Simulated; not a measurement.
# Cd2PbSiS4, PBE: a self-consistent calculation at fixed positions

Program: an electronic-structure code (development build), plane waves with its own PAW datasets. The cell is a known structure type with other elements put in, at an estimated volume. It was generated, and needn't be a real material.

## Input

Lengths are in Å, energies in eV and positions fractional. Keys for the starting density, mixing and convergence are left out.

```yaml
crystal:
  lattice:
    - [-3.453409, 3.453409, 4.132943]
    - [3.453409, -3.453409, 4.132943]
    - [3.453409, 3.453409, -4.132943]
  atoms:
    - { symbol: Cd, position: [0.75, 0.25, 0.5] }
    - { symbol: Cd, position: [0.25, 0.75, 0.5] }
    - { symbol: Pb, position: [0.5, 0.5, 0.0] }
    - { symbol: Si, position: [0.0, 0.0, 0.0] }
    - { symbol: S, position: [0.34781, 0.34781, 0.38182] }
    - { symbol: S, position: [0.65219, 0.03401, 0.0] }
    - { symbol: S, position: [0.96599, 0.96599, 0.61818] }
    - { symbol: S, position: [0.03401, 0.65219, 0.0] }
kpoints:
  mp_grid: { grid: [4, 4, 4], shift: [0.0, 0.0, 0.0] }
magnetization:
  spin_polarized: false
scf:
  occupations: { method: tetrahedron }
  lower_state_search: "off"
hamiltonian:
  pseudopotentials: { kind: paw }
  xc: pbe
basis:
  ecutwfc: 420
```

## Result

- Free energy: -32661.5448 eV per cell, -4082.6931 eV per atom (its zero depends on the PAW datasets)
- Valence electrons: 82
- k-points at the start of the run: 13
- Spin: not polarised

Electrons near each atom are the smooth valence density's integral over a sphere (radii in Å: Cd 1.40, Pb 1.40, Si 1.40, S 1.32). The spheres may overlap, only waves up to 11 Å⁻¹ are summed, and the values aren't ionic charges.

| Atom | Electrons |
|---|---|
| Cd 1 | 18.68 |
| Cd 2 | 18.68 |
| Pb 3 | 11.77 |
| Si 4 | 3.48 |
| S 5 | 5.31 |
| S 6 | 5.31 |
| S 7 | 5.31 |
| S 8 | 5.31 |

Long-wave Fourier components of the smooth valence density, as its integral over the cell times exp(-iG·r), in electrons:

| h k l | d, Å | Re | Im |
|---|---|---|---|
| 0 1 0 | 5.300 | -4.77 | 0.00 |
| 0 1 -1 | 5.300 | -4.77 | 0.00 |
| 1 0 0 | 5.300 | -4.77 | 0.00 |
| 1 0 -1 | 5.300 | -4.77 | 0.00 |
| 0 0 1 | 4.884 | -18.5 | 0.00 |
| 1 -1 0 | 4.884 | -18.5 | 0.00 |
| 1 1 -1 | 4.133 | -26.3 | 0.00 |
| 1 -1 1 | 3.453 | 29.5 | 0.00 |
| 1 -1 -1 | 3.453 | 29.5 | 0.00 |
| 0 2 -1 | 3.155 | 36.0 | -9.12 |
| 1 1 0 | 3.155 | 36.0 | 9.12 |
| 1 1 -2 | 3.155 | 36.0 | 9.12 |
| 2 0 -1 | 3.155 | 36.0 | -9.12 |
| 2 -1 0 | 2.893 | -7.74 | -5.25 |

This state isn't known to be the ground state.
